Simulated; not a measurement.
# Ce4Pt4Sb4, r2SCAN: a self-consistent calculation at fixed positions

Program: an electronic-structure code (development build), plane waves with its own PAW datasets. The cell is a known structure type with other elements put in, at an estimated volume. It was generated, and needn't be a real material.

## Input

Lengths are in Å, energies in eV and positions fractional. Keys for the starting density, mixing and convergence are left out.

```yaml
crystal:
  lattice:
    - [7.554985, 0.0, 0.0]
    - [0.0, 4.704674, 0.0]
    - [0.0, 0.0, 8.005179]
  atoms:
    - { symbol: Ce, position: [0.01156, 0.25, 0.69966] }
    - { symbol: Ce, position: [0.48844, 0.75, 0.19966] }
    - { symbol: Ce, position: [0.51156, 0.25, 0.80034] }
    - { symbol: Ce, position: [0.98844, 0.75, 0.30034] }
    - { symbol: Pt, position: [0.30272, 0.25, 0.41656] }
    - { symbol: Pt, position: [0.19728, 0.75, 0.91656] }
    - { symbol: Pt, position: [0.80272, 0.25, 0.08344] }
    - { symbol: Pt, position: [0.69728, 0.75, 0.58344] }
    - { symbol: Sb, position: [0.18919, 0.25, 0.08955] }
    - { symbol: Sb, position: [0.31081, 0.75, 0.58955] }
    - { symbol: Sb, position: [0.68919, 0.25, 0.41045] }
    - { symbol: Sb, position: [0.81081, 0.75, 0.91045] }
kpoints:
  mp_grid: { grid: [3, 4, 3], shift: [0.0, 0.5, 0.0] }
magnetization:
  spin_polarized: false
scf:
  occupations: { method: fermi_dirac }
  lower_state_search: standard
hamiltonian:
  pseudopotentials: { kind: paw }
  xc: r2scan
basis:
  ecutwfc: 500
```

## Result

- Free energy: -102515.9945 eV per cell, -8542.9995 eV per atom (its zero depends on the PAW datasets)
- Energy extrapolated to zero smearing: -102515.5440 eV per cell
- Valence electrons: 180
- k-points at the start of the run: 8
- Spin: not polarised

Electrons near each atom are the smooth valence density's integral over a sphere (radii in Å: Ce 1.40, Pt 1.40, Sb 1.40). The spheres may overlap, only waves up to 11 Å⁻¹ are summed, and the values aren't ionic charges.

| Atom | Electrons |
|---|---|
| Ce 1 | 9.27 |
| Ce 2 | 9.27 |
| Ce 3 | 9.27 |
| Ce 4 | 9.27 |
| Pt 5 | 17.06 |
| Pt 6 | 17.06 |
| Pt 7 | 17.06 |
| Pt 8 | 17.06 |
| Sb 9 | 13.28 |
| Sb 10 | 13.28 |
| Sb 11 | 13.28 |
| Sb 12 | 13.28 |

Long-wave Fourier components of the smooth valence density, as the integral over the cell of the density times exp(-iG·r), in electrons:

| h k l | d, Å | Re | Im |
|---|---|---|---|
| 1 0 1 | 5.494 | 22.3 | 0.00 |
| 1 0 -1 | 5.494 | 22.3 | 0.00 |
| 0 1 1 | 4.056 | -24.9 | 0.00 |
| 0 1 -1 | 4.056 | 24.9 | 0.00 |
| 0 0 2 | 4.003 | 24.0 | 0.00 |
| 2 0 0 | 3.777 | -46.5 | 0.00 |
| 1 1 1 | 3.574 | 9.94 | 0.00 |
| 1 1 -1 | 3.574 | 9.94 | 0.00 |
| 1 -1 1 | 3.574 | -9.94 | 0.00 |
| 1 -1 -1 | 3.574 | -9.94 | 0.00 |
| 1 0 2 | 3.537 | 6.20 | 0.00 |
| 1 0 -2 | 3.537 | -6.20 | 0.00 |
| 2 0 1 | 3.416 | 3.51 | 0.00 |
| 2 0 -1 | 3.416 | -3.51 | 0.00 |

This state isn't known to be the ground state. Spin polarisation was switched off, and a magnetic state may lie much lower.
